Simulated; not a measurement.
# B2Os3Ga, r2SCAN: a self-consistent calculation at fixed positions

Program: an electronic-structure code (development build), plane waves with its own PAW datasets. The cell is a known structure type with other elements put in, at an estimated volume. It was generated, and needn't be a real material.

## Input

Lengths are in Å, energies in eV and positions fractional. Keys for the starting density, mixing and convergence are left out.

```yaml
crystal:
  lattice:
    - [5.345695, 0.0, 0.0]
    - [-2.672848, 4.629509, 0.0]
    - [0.0, 0.0, 3.002605]
  atoms:
    - { symbol: B, position: [0.3333, 0.6667, 0.0] }
    - { symbol: B, position: [0.6666, 0.3333, 0.0] }
    - { symbol: Os, position: [0.5, 0.0, 0.5] }
    - { symbol: Os, position: [0.5, 0.5, 0.5] }
    - { symbol: Os, position: [0.0, 0.5, 0.5] }
    - { symbol: Ga, position: [0.0, 0.0, 0.0] }
kpoints:
  mp_grid: { grid: [4, 4, 6], shift: [0.0, 0.0, 0.5] }
magnetization:
  spin_polarized: false
scf:
  occupations: { method: gaussian, width: 0.0513 }
  lower_state_search: "off"
hamiltonian:
  pseudopotentials: { kind: paw }
  xc: r2scan
basis:
  ecutwfc: 500
```

## Result

- Free energy: -38293.6588 eV per cell, -6382.2765 eV per atom (its zero depends on the PAW datasets)
- Energy extrapolated to zero smearing: -38293.6560 eV per cell
- Valence electrons: 67
- k-points at the start of the run: 21
- Spin: not polarised

Electrons near each atom are the smooth valence density's integral over a sphere (radii in Å: B 1.15, Os 1.40, Ga 1.40). The spheres may overlap, only waves up to 11 Å⁻¹ are summed, and the values aren't ionic charges.

| Atom | Electrons |
|---|---|
| B 1 | 3.50 |
| B 2 | 3.50 |
| Os 3 | 15.37 |
| Os 4 | 15.37 |
| Os 5 | 15.37 |
| Ga 6 | 11.72 |

Long-wave Fourier components of the smooth valence density, as its integral over the cell times exp(-iG·r), in electrons:

| h k l | d, Å | Re | Im |
|---|---|---|---|
| 0 1 0 | 4.630 | -3.74 | 0.00 |
| 1 0 0 | 4.630 | -3.74 | 0.00 |
| 1 -1 0 | 4.630 | -3.74 | 0.00 |
| 0 0 1 | 3.003 | -15.4 | 0.00 |
| 1 1 0 | 2.673 | 2.59 | 0.00 |
| 1 -2 0 | 2.673 | 2.59 | 0.00 |
| 2 -1 0 | 2.673 | 2.59 | 0.00 |
| 0 1 1 | 2.519 | 14.5 | 0.00 |
| 0 1 -1 | 2.519 | 14.5 | 0.00 |
| 1 0 1 | 2.519 | 14.5 | 0.00 |
| 1 0 -1 | 2.519 | 14.5 | 0.00 |
| 1 -1 1 | 2.519 | 14.5 | 0.00 |
| 1 -1 -1 | 2.519 | 14.5 | 0.00 |
| 0 2 0 | 2.315 | 26.5 | 0.00 |

This state isn't known to be the ground state.
